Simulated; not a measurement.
# Ba2Ti2O6, r2SCAN +U: a self-consistent calculation at fixed positions

Program: an electronic-structure code (development build), plane waves with its own PAW datasets. The cell matches entry 9015616 of the Crystallography Open Database, at 0.975 times its volume per atom.

## Input

Lengths are in Å, energies in eV and positions fractional. Keys for the starting density, mixing and convergence are left out.

```yaml
crystal:
  lattice:
    - [3.98012049, 0.01084639, 3.96921461]
    - [0.01087614, 3.96922452, 0.0]
    - [3.95836822, -0.01084639, -3.96921461]
  atoms:
    - { symbol: Ba, position: [0.0, 0.0, 0.0] }
    - { symbol: Ba, position: [0.5, 0.0, 0.5] }
    - { symbol: Ti, position: [0.4847, 0.4847, 0.0] }
    - { symbol: Ti, position: [0.9847, 0.4847, 0.5] }
    - { symbol: O, position: [0.26355, 0.5088, 0.24525] }
    - { symbol: O, position: [0.76355, 0.5088, 0.74525] }
    - { symbol: O, position: [0.26355, 0.5088, 0.75475] }
    - { symbol: O, position: [0.76355, 0.5088, 0.25475] }
    - { symbol: O, position: [0.0088, 0.0183, 0.5] }
    - { symbol: O, position: [0.5088, 0.0183, 0.0] }
kpoints:
  mp_grid: { grid: [3, 5, 3], shift: [0.5, 0.5, 0.0] }
magnetization:
  spin_polarized: true
scf:
  occupations: { method: fermi_dirac, width: 0.0768 }
hamiltonian:
  pseudopotentials: { kind: paw }
  xc: r2scan
  hubbard:
    projectors: all-electron-ortho-atomic
    sites: [{ species: Ti, l: d, u_eff: 5.95 }]
basis:
  ecutwfc: 500
```

## Result

- Free energy: -20357.4862 eV per cell, -2035.7486 eV per atom (its zero depends on the PAW datasets)
- Energy extrapolated to zero smearing: -20357.4862 eV per cell
- Valence electrons: 80
- k-points at the start of the run: 16
- Spin: collinear, with every site's spin moment under 0.01 μB

Electrons near each atom are the smooth valence density's integral over a sphere (radii in Å: Ba 1.40, Ti 1.40, O 0.95). The spheres may overlap, only waves up to 11 Å⁻¹ are summed, and the values aren't ionic charges.

| Atom | Electrons |
|---|---|
| Ba 1 | 7.46 |
| Ba 2 | 7.46 |
| Ti 3 | 11.91 |
| Ti 4 | 11.91 |
| O 5 | 5.81 |
| O 6 | 5.81 |
| O 7 | 5.81 |
| O 8 | 5.81 |
| O 9 | 5.81 |
| O 10 | 5.81 |

Long-wave Fourier components of the smooth valence density, as its integral over the cell times exp(-iG·r), in electrons:

| h k l | d, Å | Re | Im |
|---|---|---|---|
| 1 0 -1 | 3.969 | -16.8 | -1.71 |
| 1 0 1 | 3.969 | -16.8 | -1.71 |
| 0 1 0 | 3.969 | -16.8 | -1.71 |
| 2 0 0 | 2.811 | 10.6 | 4.66 |
| 1 1 -1 | 2.811 | 10.6 | 4.66 |
| 1 1 1 | 2.811 | 10.6 | 4.66 |
| 0 0 2 | 2.803 | 10.6 | 0.00 |
| 1 -1 -1 | 2.803 | 10.6 | 0.00 |
| 1 -1 1 | 2.803 | 10.6 | 0.00 |
| 2 1 0 | 2.298 | 14.2 | -8.21 |
| 0 1 2 | 2.289 | 14.2 | -2.75 |
| 0 1 -2 | 2.289 | 14.2 | -2.75 |
| 2 -1 0 | 2.289 | 14.2 | -2.75 |
| 2 0 -2 | 1.985 | 29.0 | -1.00 |

This state isn't known to be the ground state.
